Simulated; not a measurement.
# Br4Se3, a composed functional: a self-consistent calculation at fixed positions

Program: an electronic-structure code (development build), plane waves with its own PAW datasets. The cell is a crystal's, with a point defect. It was generated, and needn't be a real material.

## Input

Lengths are in Å, energies in eV and positions fractional. Keys for the starting density, mixing and convergence are left out.

```yaml
crystal:
  lattice:
    - [-14.246307, 0.015136, -0.018018]
    - [0.007027, -3.40476, 2.67796]
    - [-0.000228, 3.4085, 2.682711]
  atoms:
    - { symbol: Br, position: [0.811863, 0.944496, 0.063165] }
    - { symbol: Br, position: [0.165197, 0.116757, 0.970993] }
    - { symbol: Br, position: [0.678828, 0.456742, 0.550039] }
    - { symbol: Br, position: [0.330171, 0.571033, 0.437977] }
    - { symbol: Se, position: [0.943399, 0.16176, 0.49278] }
    - { symbol: Se, position: [0.543869, 0.653707, 0.932166] }
    - { symbol: Se, position: [0.447483, 0.905374, 0.697706] }
kpoints:
  mp_grid: { grid: [2, 4, 4], shift: [0.5, 0.5, 0.5] }
magnetization:
  spin_polarized: false
scf:
  occupations: { method: fermi_dirac }
  lower_state_search: "off"
hamiltonian:
  pseudopotentials: { kind: paw }
  xc:
    exchange: { pbe: { weight: 1.0, kappa: 1.183, mu: 0.1764 } }
    correlation: lyp
basis:
  ecutwfc: 420
```

## Result

- Free energy: -27395.0081 eV per cell, -3913.5726 eV per atom (its zero depends on the PAW datasets)
- Energy extrapolated to zero smearing: -27394.8739 eV per cell
- Valence electrons: 76
- k-points at the start of the run: 16
- Spin: not polarised

Electrons near each atom are the smooth valence density's integral over a sphere (radii in Å: Br 1.40, Se 1.40). The spheres may overlap, only waves up to 11 Å⁻¹ are summed, and the values aren't ionic charges.

| Atom | Electrons |
|---|---|
| Br 1 | 5.82 |
| Br 2 | 5.80 |
| Br 3 | 5.95 |
| Br 4 | 6.02 |
| Se 5 | 14.46 |
| Se 6 | 15.01 |
| Se 7 | 15.13 |

Long-wave Fourier components of the smooth valence density, as its integral over the cell times exp(-iG·r), in electrons:

| h k l | d, Å | Re | Im |
|---|---|---|---|
| 1 0 0 | 14.246 | -15.3 | 5.19 |
| 2 0 0 | 7.123 | 21.1 | 10.1 |
| 3 0 0 | 4.749 | -9.76 | 7.48 |
| 0 0 1 | 4.216 | -5.07 | 15.6 |
| 0 1 0 | 4.210 | 9.23 | 6.16 |
| 1 0 -1 | 4.043 | -13.9 | 16.6 |
| 1 0 1 | 4.042 | -9.52 | -17.1 |
| 1 -1 0 | 4.041 | 7.82 | 25.3 |
| 1 1 0 | 4.034 | 11.9 | -30.2 |
| 2 -1 0 | 3.630 | 4.61 | 7.46 |
| 2 0 -1 | 3.629 | -2.63 | -30.2 |
| 2 0 1 | 3.627 | -3.30 | -3.36 |
| 2 1 0 | 3.619 | 9.48 | 19.7 |
| 4 0 0 | 3.562 | 5.67 | 12.4 |

This state isn't known to be the ground state.
